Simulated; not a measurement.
# Fe2Bi4, r2SCAN with spin-orbit coupling: a self-consistent calculation at fixed positions

Program: an electronic-structure code (development build), plane waves with its own PAW datasets. The cell is a known structure type with other elements put in, at an estimated volume. It was generated, and needn't be a real material.

## Input

Lengths are in Å, energies in eV and positions fractional. Keys for the starting density, mixing and convergence are left out.

```yaml
crystal:
  lattice:
    - [6.119154, 0.0, 0.0]
    - [0.0, 6.858555, 0.0]
    - [0.0, 0.0, 3.354267]
  atoms:
    - { symbol: Fe, position: [0.0, 0.0, 0.0] }
    - { symbol: Fe, position: [0.5, 0.5, 0.5] }
    - { symbol: Bi, position: [0.1883, 0.3564, 0.0] }
    - { symbol: Bi, position: [0.8117, 0.6436, 0.0] }
    - { symbol: Bi, position: [0.6883, 0.1436, 0.5] }
    - { symbol: Bi, position: [0.3117, 0.8564, 0.5] }
kpoints:
  mp_grid: { grid: [3, 3, 5], shift: [0.5, 0.0, 0.5] }
magnetization:
  noncollinear: true
  spin_orbit: true
scf:
  occupations: { method: fermi_dirac }
hamiltonian:
  pseudopotentials: { kind: paw_fr }
  xc: r2scan
basis:
  ecutwfc: 500
```

## Result

- Free energy: -58475.5521 eV per cell, -9745.9254 eV per atom (its zero depends on the PAW datasets)
- Energy extrapolated to zero smearing: -58475.5037 eV per cell
- Valence electrons: 92
- k-points at the start of the run: 12
- Spin: spinor wavefunctions, with every site's spin moment under 0.01 μB

Electrons near each atom are the smooth valence density's integral over a sphere (radii in Å: Fe 1.40, Bi 1.40). The spheres may overlap, only waves up to 11 Å⁻¹ are summed, and the values aren't ionic charges.

| Atom | Electrons |
|---|---|
| Fe 1 | 15.62 |
| Fe 2 | 15.62 |
| Bi 3 | 12.96 |
| Bi 4 | 12.96 |
| Bi 5 | 12.96 |
| Bi 6 | 12.96 |

Long-wave Fourier components of the smooth valence density, as the integral over the cell of the density times exp(-iG·r), in electrons:

| h k l | d, Å | Re | Im |
|---|---|---|---|
| 1 1 0 | 4.566 | 17.1 | 0.00 |
| 1 -1 0 | 4.566 | 17.1 | 0.00 |
| 0 2 0 | 3.429 | 16.3 | 0.00 |
| 2 0 0 | 3.060 | 0.09 | 0.00 |
| 0 1 1 | 3.013 | 3.32 | 0.00 |
| 0 1 -1 | 3.013 | 3.32 | 0.00 |
| 1 2 0 | 2.991 | 28.3 | 0.00 |
| 1 -2 0 | 2.991 | -28.3 | 0.00 |
| 1 0 1 | 2.941 | 34.6 | 0.00 |
| 1 0 -1 | 2.941 | 34.6 | 0.00 |
| 2 1 0 | 2.794 | -16.1 | 0.00 |
| 2 -1 0 | 2.794 | 16.1 | 0.00 |
| 1 1 1 | 2.703 | -20.3 | 0.00 |
| 1 1 -1 | 2.703 | -20.3 | 0.00 |

A later search on this cell and these settings reached a lower state, so the state above isn't the ground state.
